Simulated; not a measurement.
# Tl2S4Cr, LDA with spin-orbit coupling: a self-consistent calculation at fixed positions

Program: an electronic-structure code (development build), plane waves with its own PAW datasets. The cell is a crystal's, with a point defect. It was generated, and needn't be a real material.

## Input

Lengths are in Å, energies in eV and positions fractional. Keys for the starting density, mixing and convergence are left out.

```yaml
crystal:
  lattice:
    - [5.302718, 3.0549, 0.026487]
    - [-1.769623, 3.058451, 0.041246]
    - [1.752332, 1.107856, 7.233153]
  atoms:
    - { symbol: Tl, position: [0.328472, 0.448069, 0.508113] }
    - { symbol: Tl, position: [0.830614, 0.967202, 0.495922] }
    - { symbol: S, position: [0.133719, 0.515157, 0.175906] }
    - { symbol: S, position: [0.639323, 0.956707, 0.145228] }
    - { symbol: Cr, position: [0.978893, 0.946017, 0.011022], spin: 3, spin_axis: [0.23289, 0.14724, 0.96129] }
    - { symbol: S, position: [0.417545, 0.955667, 0.800773] }
    - { symbol: S, position: [0.876602, 0.504738, 0.808147] }
kpoints:
  mp_grid: { grid: [3, 5, 3], shift: [0.5, 0.0, 0.0] }
magnetization:
  noncollinear: true
  spin_orbit: true
scf:
  occupations: { method: fermi_dirac }
hamiltonian:
  pseudopotentials: { kind: paw_fr }
  xc: lda
basis:
  ecutwfc: 420
```

## Result

- Free energy: -29162.5064 eV per cell, -4166.0723 eV per atom (its zero depends on the PAW datasets)
- Energy extrapolated to zero smearing: -29162.4218 eV per cell
- Valence electrons: 64
- k-points at the start of the run: 45
- Spin: spinor wavefunctions
- Total spin moment of the cell: about (0.4, 0.2, 0.8) μB

Electrons near each atom are the smooth valence density's integral over a sphere (radii in Å: Tl 1.40, S 1.32, Cr 1.40). The spheres may overlap, only waves up to 11 Å⁻¹ are summed, and the values aren't ionic charges. The spin moments are the program's own, under a smooth weight round each atom that overlaps its neighbours', so an atom can show some of a neighbour's spin and they needn't add up to the total.

| Atom | Electrons | Spin moment (x, y, z), μB |
|---|---|---|
| Tl 1 | 11.21 | 0.00, 0.00, -0.01 |
| Tl 2 | 11.22 | 0.00, 0.00, -0.01 |
| S 3 | 5.14 | -0.03, -0.01, -0.06 |
| S 4 | 5.23 | -0.05, -0.03, -0.12 |
| Cr 5 | 13.57 | 0.56, 0.27, 1.25 |
| S 6 | 4.98 | -0.06, -0.03, -0.13 |
| S 7 | 5.13 | -0.03, -0.01, -0.07 |

Long-wave Fourier components of the smooth valence density, as its integral over the cell times exp(-iG·r), in electrons:

| h k l | d, Å | Re | Im |
|---|---|---|---|
| 0 0 1 | 7.223 | -0.94 | 0.47 |
| 1 0 0 | 5.876 | 11.7 | 2.64 |
| 1 0 1 | 5.348 | 11.0 | 0.33 |
| 1 0 -1 | 4.039 | 10.4 | 4.47 |
| 0 0 2 | 3.611 | 18.4 | -3.57 |
| 1 0 2 | 3.551 | 8.92 | 1.04 |
| 0 1 0 | 3.533 | 9.59 | 4.68 |
| 0 1 1 | 3.203 | 9.50 | 4.09 |
| 0 1 -1 | 3.144 | 8.57 | 5.75 |
| 1 -1 0 | 3.039 | 11.5 | 9.80 |
| 2 0 1 | 3.033 | 7.70 | -9.07 |
| 1 1 0 | 3.017 | 4.14 | 17.8 |
| 1 1 1 | 2.961 | 8.28 | -9.32 |
| 2 0 0 | 2.938 | 2.14 | 13.6 |

This state isn't known to be the ground state.
